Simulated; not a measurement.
# As4, r2SCAN: a self-consistent calculation at fixed positions

Program: an electronic-structure code (development build), plane waves with its own PAW datasets. The cell is strained, with displaced atoms. It was generated, and needn't be a real material.

## Input

Lengths are in Å, energies in eV and positions fractional. Keys for the starting density, mixing and convergence are left out.

```yaml
crystal:
  lattice:
    - [-3.602412, -0.008952, -0.014674]
    - [-0.010964, -4.433265, -0.01542]
    - [1.823318, 0.023449, 5.454756]
  atoms:
    - { symbol: As, position: [0.180257, 0.920062, 0.20688] }
    - { symbol: As, position: [0.582931, 0.562424, 0.251284] }
    - { symbol: As, position: [0.928988, 0.094673, 0.793639] }
    - { symbol: As, position: [0.379816, 0.465582, 0.786921] }
kpoints:
  mp_grid: { grid: [5, 4, 4], shift: [0.0, 0.5, 0.5] }
magnetization:
  spin_polarized: false
scf:
  occupations: { method: fermi_dirac, width: 0.1 }
  lower_state_search: "off"
hamiltonian:
  pseudopotentials: { kind: paw }
  xc: r2scan
basis:
  ecutwfc: 500
```

## Result

- Free energy: -19456.9311 eV per cell, -4864.2328 eV per atom (its zero depends on the PAW datasets)
- Energy extrapolated to zero smearing: -19456.9195 eV per cell
- Valence electrons: 60
- k-points at the start of the run: 40
- Spin: not polarised

Electrons near each atom are the smooth valence density's integral over a sphere (radii in Å: As 1.40). The spheres may overlap, only waves up to 11 Å⁻¹ are summed, and the values aren't ionic charges.

| Atom | Electrons |
|---|---|
| As 1 | 14.38 |
| As 2 | 14.25 |
| As 3 | 14.19 |
| As 4 | 14.08 |

Long-wave Fourier components of the smooth valence density, as its integral over the cell times exp(-iG·r), in electrons:

| h k l | d, Å | Re | Im |
|---|---|---|---|
| 0 0 1 | 5.447 | 9.82 | -0.38 |
| 0 1 0 | 4.433 | -2.32 | 1.09 |
| 0 1 -1 | 3.450 | -14.8 | -0.02 |
| 1 0 -1 | 3.429 | 3.50 | -9.82 |
| 0 1 1 | 3.427 | 19.8 | -1.62 |
| 1 0 0 | 3.412 | -2.87 | -7.16 |
| 0 0 2 | 2.724 | -33.8 | 4.38 |
| 1 1 -1 | 2.721 | 24.7 | -1.09 |
| 1 1 0 | 2.707 | 27.8 | -6.58 |
| 1 -1 -1 | 2.703 | 25.5 | -2.85 |
| 1 -1 0 | 2.701 | 21.4 | 2.30 |
| 1 0 -2 | 2.568 | 6.96 | 5.48 |
| 1 0 1 | 2.547 | 0.60 | 2.91 |
| 0 1 -2 | 2.328 | -2.58 | 2.85 |

This state isn't known to be the ground state.
